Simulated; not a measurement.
# Cu2O4Cs4, r2SCAN +U: a self-consistent calculation at fixed positions

Program: an electronic-structure code (development build), plane waves with its own PAW datasets. The cell matches entry 1536867 of the Crystallography Open Database, at 1.034 times its volume per atom.

## Input

Lengths are in Å, energies in eV and positions fractional. Keys for the starting density, mixing and convergence are left out.

```yaml
crystal:
  lattice:
    - [-4.02105828, 4.02105828, 14.72028854]
    - [2.01052914, -2.01052914, 7.36014427]
    - [2.01052914, 2.01052914, -7.36014427]
  atoms:
    - { symbol: Cu, position: [0.0, 0.0, 0.0], spin: 1.0 }
    - { symbol: Cu, position: [0.5, 0.0, 0.0], spin: 1.0 }
    - { symbol: O, position: [0.0, 0.5, 0.5] }
    - { symbol: O, position: [0.5, 0.5, 0.5] }
    - { symbol: O, position: [0.25, 0.0, 0.5] }
    - { symbol: O, position: [0.75, 0.0, 0.5] }
    - { symbol: Cs, position: [0.125, 0.75, 0.5] }
    - { symbol: Cs, position: [0.625, 0.75, 0.5] }
    - { symbol: Cs, position: [0.375, 0.25, 0.5] }
    - { symbol: Cs, position: [0.875, 0.25, 0.5] }
kpoints:
  mp_grid: { grid: [3, 5, 6], shift: [0.0, 0.0, 0.5] }
magnetization:
  spin_polarized: true
scf:
  occupations: { method: fermi_dirac, width: 0.0192 }
  lower_state_search: full
hamiltonian:
  pseudopotentials: { kind: paw }
  xc: r2scan
  hubbard:
    projectors: all-electron-ortho-atomic
    sites: [{ species: Cu, l: d, u_eff: 3.75 }]
basis:
  ecutwfc: 500
```

## Result

- Free energy: -38260.0373 eV per cell, -3826.0037 eV per atom (its zero depends on the PAW datasets)
- Energy extrapolated to zero smearing: -38260.0350 eV per cell
- Valence electrons: 98
- k-points at the start of the run: 45 (the crystal's symmetry wasn't imposed)
- Spin: collinear
- Total spin moment of the cell: about 2.2 μB

Electrons near each atom are the smooth valence density's integral over a sphere (radii in Å: Cu 1.40, O 0.95, Cs 1.40). The spheres may overlap, only waves up to 11 Å⁻¹ are summed, and the values aren't ionic charges. The spin moments are the program's own, from other spheres that don't overlap.

| Atom | Electrons | Spin moment, μB |
|---|---|---|
| Cu 1 | 18.51 | -0.66 |
| Cu 2 | 18.54 | 0.63 |
| O 3 | 5.45 | 0.40 |
| O 4 | 5.44 | 0.67 |
| O 5 | 5.44 | 0.53 |
| O 6 | 5.44 | 0.53 |
| Cs 7 | 7.01 | 0.00 |
| Cs 8 | 7.01 | 0.00 |
| Cs 9 | 7.01 | 0.00 |
| Cs 10 | 7.01 | 0.00 |

Long-wave Fourier components of the smooth valence density, as its integral over the cell times exp(-iG·r), in electrons:

| h k l | d, Å | Re | Im |
|---|---|---|---|
| 2 1 -1 | 7.360 | 30.5 | 0.00 |
| 0 1 0 | 3.879 | 31.5 | 0.00 |
| 0 1 -1 | 3.879 | 31.5 | 0.00 |
| 2 0 0 | 3.879 | 31.5 | 0.00 |
| 2 0 -1 | 3.879 | 31.5 | 0.00 |
| 4 2 -2 | 3.680 | 68.5 | 0.00 |
| 1 0 -1 | 3.570 | -0.05 | 0.00 |
| 1 -1 0 | 3.570 | -0.05 | 0.00 |
| 1 1 0 | 3.377 | -0.04 | 0.00 |
| 3 0 -1 | 3.377 | -0.04 | 0.00 |
| 2 2 -2 | 3.110 | 29.2 | 0.00 |
| 2 2 -1 | 3.110 | 29.2 | 0.00 |
| 4 1 -1 | 3.110 | 29.2 | 0.00 |
| 4 1 -2 | 3.110 | 29.2 | 0.00 |

This state isn't known to be the ground state.
